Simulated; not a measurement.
# Sn4Rh2, PBE: a self-consistent calculation at fixed positions

Program: an electronic-structure code (development build), plane waves with its own PAW datasets. The cell matches entry 1523795 of the Crystallography Open Database, at 0.995 times its volume per atom.

## Input

Lengths are in Å, energies in eV and positions fractional. Keys for the starting density, mixing and convergence are left out.

```yaml
crystal:
  lattice:
    - [-3.19993909, 3.19993909, 2.8235344]
    - [3.19993909, -3.19993909, 2.8235344]
    - [3.19993909, 3.19993909, -2.8235344]
  atoms:
    - { symbol: Sn, position: [0.6605, 0.1605, 0.821] }
    - { symbol: Sn, position: [0.1605, 0.3395, 0.5] }
    - { symbol: Sn, position: [0.3395, 0.8395, 0.179] }
    - { symbol: Sn, position: [0.8395, 0.6605, 0.5] }
    - { symbol: Rh, position: [0.25, 0.25, 0.0], spin: 1, spin_axis: [-0.48388, -0.82908, 0.28015] }
    - { symbol: Rh, position: [0.75, 0.75, 0.0], spin: 1, spin_axis: [-0.71735, 0.26865, -0.64283] }
kpoints:
  mp_grid: { grid: [4, 4, 4], shift: [0.0, 0.0, 0.0] }
magnetization:
  noncollinear: true
  spin_orbit: false
scf:
  occupations: { method: cold, width: 0.0956 }
hamiltonian:
  pseudopotentials: { kind: paw }
  xc: pbe
basis:
  ecutwfc: 420
```

## Result

- Free energy: -36904.7608 eV per cell, -6150.7935 eV per atom (its zero depends on the PAW datasets)
- Energy extrapolated to zero smearing: -36904.7612 eV per cell
- Valence electrons: 90
- k-points at the start of the run: 64 (the crystal's symmetry wasn't imposed)
- Spin: spinor wavefunctions, with every site's spin moment under 0.01 μB

Electrons near each atom are the smooth valence density's integral over a sphere (radii in Å: Sn 1.40, Rh 1.40). The spheres may overlap, only waves up to 11 Å⁻¹ are summed, and the values aren't ionic charges.

| Atom | Electrons |
|---|---|
| Sn 1 | 12.32 |
| Sn 2 | 12.32 |
| Sn 3 | 12.32 |
| Sn 4 | 12.32 |
| Rh 5 | 16.41 |
| Rh 6 | 16.41 |

Long-wave Fourier components of the smooth valence density, as its integral over the cell times exp(-iG·r), in electrons:

| h k l | d, Å | Re | Im |
|---|---|---|---|
| 0 0 1 | 4.525 | 15.4 | 0.00 |
| 1 -1 0 | 4.525 | 15.4 | 0.00 |
| 1 -1 1 | 3.200 | 7.86 | 0.00 |
| 1 -1 -1 | 3.200 | 7.86 | 0.00 |
| 1 1 -1 | 2.824 | 10.5 | 0.00 |
| 0 1 1 | 2.553 | 21.3 | 0.00 |
| 0 1 -2 | 2.553 | -21.3 | 0.00 |
| 1 0 1 | 2.553 | -21.3 | 0.00 |
| 1 0 -2 | 2.553 | 21.3 | 0.00 |
| 1 -2 0 | 2.553 | -21.3 | 0.00 |
| 1 -2 1 | 2.553 | 21.3 | 0.00 |
| 2 -1 0 | 2.553 | 21.3 | 0.00 |
| 2 -1 -1 | 2.553 | -21.3 | 0.00 |
| 0 2 -1 | 2.396 | -24.6 | 0.00 |

This state isn't known to be the ground state.
